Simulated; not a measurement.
# BiLa6Ni, RPBE: a self-consistent calculation at fixed positions

Program: an electronic-structure code (development build), plane waves with its own PAW datasets. The cell is a crystal's, with a point defect. It was generated, and needn't be a real material.

## Input

Lengths are in Å, energies in eV and positions fractional. Keys for the starting density, mixing and convergence are left out.

```yaml
crystal:
  lattice:
    - [8.81608, -0.062519, 0.029193]
    - [-4.462183, 7.285917, -0.072435]
    - [0.014806, -0.033872, 4.454854]
  atoms:
    - { symbol: Bi, position: [0.319644, 0.628317, 0.49612] }
    - { symbol: La, position: [0.778707, 0.021167, 0.483886] }
    - { symbol: La, position: [0.233091, 0.232657, 0.450064] }
    - { symbol: La, position: [0.008971, 0.758028, 0.545528] }
    - { symbol: La, position: [0.383032, 0.008575, 0.029603] }
    - { symbol: La, position: [0.592663, 0.591558, 0.995954] }
    - { symbol: La, position: [0.997731, 0.426183, 0.013709] }
    - { symbol: Ni, position: [0.968924, 0.962547, 0.997563] }
kpoints:
  mp_grid: { grid: [3, 3, 4], shift: [0.0, 0.0, 0.5] }
magnetization:
  spin_polarized: false
scf:
  occupations: { method: gaussian, width: 0.1588 }
  lower_state_search: "off"
hamiltonian:
  pseudopotentials: { kind: paw }
  xc: rpbe
basis:
  ecutwfc: 420
```

## Result

- Free energy: -55816.7207 eV per cell, -6977.0901 eV per atom (its zero depends on the PAW datasets)
- Energy extrapolated to zero smearing: -55816.6504 eV per cell
- Valence electrons: 99
- k-points at the start of the run: 18
- Spin: not polarised

Electrons near each atom are the smooth valence density's integral over a sphere (radii in Å: Bi 1.40, La 1.40, Ni 1.38). The spheres may overlap, only waves up to 11 Å⁻¹ are summed, and the values aren't ionic charges.

| Atom | Electrons |
|---|---|
| Bi 1 | 13.02 |
| La 2 | 8.25 |
| La 3 | 8.33 |
| La 4 | 8.32 |
| La 5 | 8.19 |
| La 6 | 8.20 |
| La 7 | 8.24 |
| Ni 8 | 17.47 |

Long-wave Fourier components of the smooth valence density, as its integral over the cell times exp(-iG·r), in electrons:

| h k l | d, Å | Re | Im |
|---|---|---|---|
| 1 -1 0 | 7.582 | 16.4 | 9.20 |
| 1 0 0 | 7.486 | 17.7 | -10.4 |
| 0 1 0 | 7.253 | 11.2 | 12.8 |
| 0 0 1 | 4.454 | 5.11 | -2.50 |
| 2 -1 0 | 4.408 | 9.30 | 3.07 |
| 1 -2 0 | 4.266 | 13.1 | -9.21 |
| 1 1 0 | 4.214 | 12.9 | 8.27 |
| 1 -1 1 | 3.864 | 11.6 | -11.7 |
| 1 0 -1 | 3.832 | 11.0 | 9.69 |
| 1 0 1 | 3.824 | 6.77 | 13.2 |
| 0 1 -1 | 3.822 | 14.6 | -1.64 |
| 1 -1 -1 | 3.818 | 7.85 | -11.3 |
| 2 -2 0 | 3.791 | 11.0 | -6.01 |
| 0 1 1 | 3.770 | 7.42 | -3.55 |

This state isn't known to be the ground state.
